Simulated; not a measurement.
# Cs2Hg2F6, a composed functional: a self-consistent calculation at fixed positions

Program: an electronic-structure code (development build), plane waves with its own PAW datasets. The cell is a known structure type with other elements put in, at an estimated volume. It was generated, and needn't be a real material.

## Input

Lengths are in Å, energies in eV and positions fractional. Keys for the starting density, mixing and convergence are left out.

```yaml
crystal:
  lattice:
    - [3.422105, 1.975752, 5.369021]
    - [-3.422105, 1.975752, 5.369021]
    - [0.0, -3.951514, 5.369021]
  atoms:
    - { symbol: Cs, position: [0.2428, 0.2428, 0.2428] }
    - { symbol: Cs, position: [0.7428, 0.7428, 0.7428] }
    - { symbol: Hg, position: [0.9924, 0.9924, 0.9924] }
    - { symbol: Hg, position: [0.4924, 0.4924, 0.4924] }
    - { symbol: F, position: [0.7819, 0.6854, 0.2827] }
    - { symbol: F, position: [0.2827, 0.7819, 0.6854] }
    - { symbol: F, position: [0.6854, 0.2827, 0.7819] }
    - { symbol: F, position: [0.7827, 0.1854, 0.2819] }
    - { symbol: F, position: [0.1854, 0.2819, 0.7827] }
    - { symbol: F, position: [0.2819, 0.7827, 0.1854] }
kpoints:
  mp_grid: { grid: [3, 3, 3], shift: [0.0, 0.0, 0.0] }
magnetization:
  spin_polarized: false
scf:
  occupations: { method: gaussian, width: 0.0612 }
  lower_state_search: "off"
hamiltonian:
  pseudopotentials: { kind: paw }
  xc: { exchange: pbe, correlation: lda }
basis:
  ecutwfc: 420
```

## Result

- Free energy: -44194.1228 eV per cell, -4419.4123 eV per atom (its zero depends on the PAW datasets)
- Energy extrapolated to zero smearing: -44194.1228 eV per cell
- Valence electrons: 100
- k-points at the start of the run: 6
- Spin: not polarised

Electrons near each atom are the smooth valence density's integral over a sphere (radii in Å: Cs 1.40, Hg 1.40, F 0.96). The spheres may overlap, only waves up to 11 Å⁻¹ are summed, and the values aren't ionic charges.

| Atom | Electrons |
|---|---|
| Cs 1 | 6.70 |
| Cs 2 | 6.70 |
| Hg 3 | 18.24 |
| Hg 4 | 18.24 |
| F 5 | 6.64 |
| F 6 | 6.64 |
| F 7 | 6.64 |
| F 8 | 6.64 |
| F 9 | 6.64 |
| F 10 | 6.64 |

Long-wave Fourier components of the smooth valence density, as its integral over the cell times exp(-iG·r), in electrons:

| h k l | d, Å | Re | Im |
|---|---|---|---|
| 1 1 0 | 4.774 | 32.9 | -3.13 |
| 1 0 1 | 4.774 | 32.9 | -3.13 |
| 0 1 1 | 4.774 | 32.9 | -3.13 |
| 0 1 -1 | 3.422 | 23.2 | 0.00 |
| 1 0 -1 | 3.422 | 23.2 | 0.00 |
| 1 -1 0 | 3.422 | 23.2 | 0.00 |
| 2 1 1 | 3.331 | 22.9 | 1.80 |
| 1 2 1 | 3.331 | 22.9 | 1.80 |
| 1 1 2 | 3.331 | 22.9 | 1.80 |
| 1 0 2 | 2.886 | -12.3 | -0.01 |
| 1 2 0 | 2.886 | 12.3 | 0.01 |
| 2 0 1 | 2.886 | 12.3 | 0.01 |
| 2 1 0 | 2.886 | -12.3 | -0.01 |
| 0 1 2 | 2.886 | 12.3 | 0.01 |

This state isn't known to be the ground state.
